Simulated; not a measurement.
# O4H8, r2SCAN: a self-consistent calculation at fixed positions

Program: an electronic-structure code (development build), plane waves with its own PAW datasets. The cell is strained, with displaced atoms. It was generated, and needn't be a real material.

## Input

Lengths are in Å, energies in eV and positions fractional. Keys for the starting density, mixing and convergence are left out.

```yaml
crystal:
  lattice:
    - [-0.005814, 4.319297, -0.008835]
    - [4.42394, -0.005814, 0.078603]
    - [2.152416, 2.163109, -3.149304]
  atoms:
    - { symbol: O, position: [0.357634, 0.107861, 0.764787] }
    - { symbol: O, position: [0.135751, 0.375306, 0.250334] }
    - { symbol: O, position: [0.664272, 0.885256, 0.214363] }
    - { symbol: O, position: [0.889832, 0.63785, 0.720104] }
    - { symbol: H, position: [0.630366, 0.207081, 0.588387] }
    - { symbol: H, position: [0.197682, 0.283249, 0.088498] }
    - { symbol: H, position: [0.27735, 0.228873, 0.584194] }
    - { symbol: H, position: [0.185731, 0.617442, 0.097174] }
    - { symbol: H, position: [0.350939, 0.794029, 0.425681] }
    - { symbol: H, position: [0.794136, 0.385057, 0.890921] }
    - { symbol: H, position: [0.719185, 0.763879, 0.437637] }
    - { symbol: H, position: [0.798247, 0.69268, 0.921518] }
kpoints:
  mp_grid: { grid: [5, 5, 6], shift: [0.0, 0.0, 0.0] }
magnetization:
  spin_polarized: false
scf:
  occupations: { method: fermi_dirac }
  lower_state_search: "off"
hamiltonian:
  pseudopotentials: { kind: paw }
  xc: r2scan
basis:
  ecutwfc: 500
```

## Result

- Free energy: -2402.5354 eV per cell, -200.2113 eV per atom (its zero depends on the PAW datasets)
- Energy extrapolated to zero smearing: -2402.5354 eV per cell
- Valence electrons: 32
- k-points at the start of the run: 76
- Spin: not polarised

Electrons near each atom are the smooth valence density's integral over a sphere (radii in Å: O 0.95, H 0.66). The spheres may overlap, only waves up to 11 Å⁻¹ are summed, and the values aren't ionic charges.

| Atom | Electrons |
|---|---|
| O 1 | 6.08 |
| O 2 | 6.19 |
| O 3 | 5.92 |
| O 4 | 6.14 |
| H 5 | 1.04 |
| H 6 | 1.22 |
| H 7 | 1.12 |
| H 8 | 1.25 |
| H 9 | 0.76 |
| H 10 | 1.15 |
| H 11 | 0.97 |
| H 12 | 1.19 |

Long-wave Fourier components of the smooth valence density, as the integral over the cell of the density times exp(-iG·r), in electrons:

| h k l | d, Å | Re | Im |
|---|---|---|---|
| 0 1 0 | 3.694 | 0.09 | 0.41 |
| 1 0 1 | 3.581 | -0.02 | -0.21 |
| 0 1 1 | 3.573 | 0.43 | 0.26 |
| 1 0 0 | 3.567 | 1.15 | -0.21 |
| 0 0 1 | 3.183 | 0.48 | 0.11 |
| 1 -1 0 | 3.094 | 1.09 | -0.24 |
| 1 1 1 | 3.086 | 1.31 | -0.01 |
| 1 -1 1 | 2.250 | 14.9 | 0.15 |
| 1 1 0 | 2.240 | -14.8 | 1.13 |
| 0 2 1 | 2.211 | 14.7 | 0.72 |
| 1 1 2 | 2.192 | 14.5 | 1.11 |
| 1 -1 -1 | 2.188 | -14.2 | 1.91 |
| 2 0 1 | 2.160 | -14.0 | 0.84 |
| 0 1 -1 | 1.940 | 0.33 | -0.51 |

This state isn't known to be the ground state.
